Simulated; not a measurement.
# Ge2BAl4, r2SCAN: a self-consistent calculation at fixed positions

Program: an electronic-structure code (development build), plane waves with its own PAW datasets. The cell is a known structure type with other elements put in, at an estimated volume. It was generated, and needn't be a real material.

## Input

Lengths are in Å, energies in eV and positions fractional. Keys for the starting density, mixing and convergence are left out.

```yaml
crystal:
  lattice:
    - [4.627925, 0.0, 0.0]
    - [-2.313963, 4.007908, 0.0]
    - [-2.313963, 1.335969, 6.336065]
  atoms:
    - { symbol: Ge, position: [0.40695, 0.59305, 0.22085] }
    - { symbol: Ge, position: [0.26645, 0.73355, 0.79935] }
    - { symbol: B, position: [0.1244, 0.8756, 0.3732] }
    - { symbol: Al, position: [0.836, 0.164, 0.508] }
    - { symbol: Al, position: [0.7006, 0.2994, 0.1018] }
    - { symbol: Al, position: [0.9967, 0.0033, 0.9901] }
    - { symbol: Al, position: [0.541, 0.459, 0.623] }
kpoints:
  mp_grid: { grid: [5, 5, 3], shift: [0.0, 0.0, 0.0] }
magnetization:
  spin_polarized: false
scf:
  occupations: { method: cold, width: 0.2257 }
  lower_state_search: "off"
hamiltonian:
  pseudopotentials: { kind: paw }
  xc: r2scan
basis:
  ecutwfc: 500
```

## Result

- Free energy: -10919.0289 eV per cell, -1559.8613 eV per atom (its zero depends on the PAW datasets)
- Energy extrapolated to zero smearing: -10919.0261 eV per cell
- Valence electrons: 43
- k-points at the start of the run: 24
- Spin: not polarised

Electrons near each atom are the smooth valence density's integral over a sphere (radii in Å: Ge 1.40, B 1.15, Al 1.40). The spheres may overlap, only waves up to 11 Å⁻¹ are summed, and the values aren't ionic charges.

| Atom | Electrons |
|---|---|
| Ge 1 | 12.93 |
| Ge 2 | 12.79 |
| B 3 | 2.23 |
| Al 4 | 1.99 |
| Al 5 | 2.08 |
| Al 6 | 1.99 |
| Al 7 | 1.99 |

Long-wave Fourier components of the smooth valence density, as its integral over the cell times exp(-iG·r), in electrons:

| h k l | d, Å | Re | Im |
|---|---|---|---|
| 0 0 1 | 6.336 | 4.59 | -1.77 |
| 0 1 0 | 3.922 | -8.74 | 16.0 |
| 1 0 0 | 3.922 | -8.74 | -16.0 |
| 1 -1 -1 | 3.922 | -8.74 | 16.0 |
| 0 1 1 | 3.693 | -5.73 | 10.2 |
| 1 -1 0 | 3.693 | -5.73 | 10.2 |
| 1 0 -1 | 3.693 | -5.73 | -10.2 |
| 0 0 2 | 3.168 | -16.1 | 2.49 |
| 0 1 -1 | 3.064 | 1.51 | -2.75 |
| 1 -1 -2 | 3.064 | 1.52 | -2.74 |
| 1 0 1 | 3.064 | 1.51 | 2.75 |
| 0 1 2 | 2.758 | 3.65 | -9.18 |
| 1 0 -2 | 2.758 | 3.65 | 9.18 |
| 1 -1 1 | 2.758 | 3.66 | -9.17 |

This state isn't known to be the ground state.
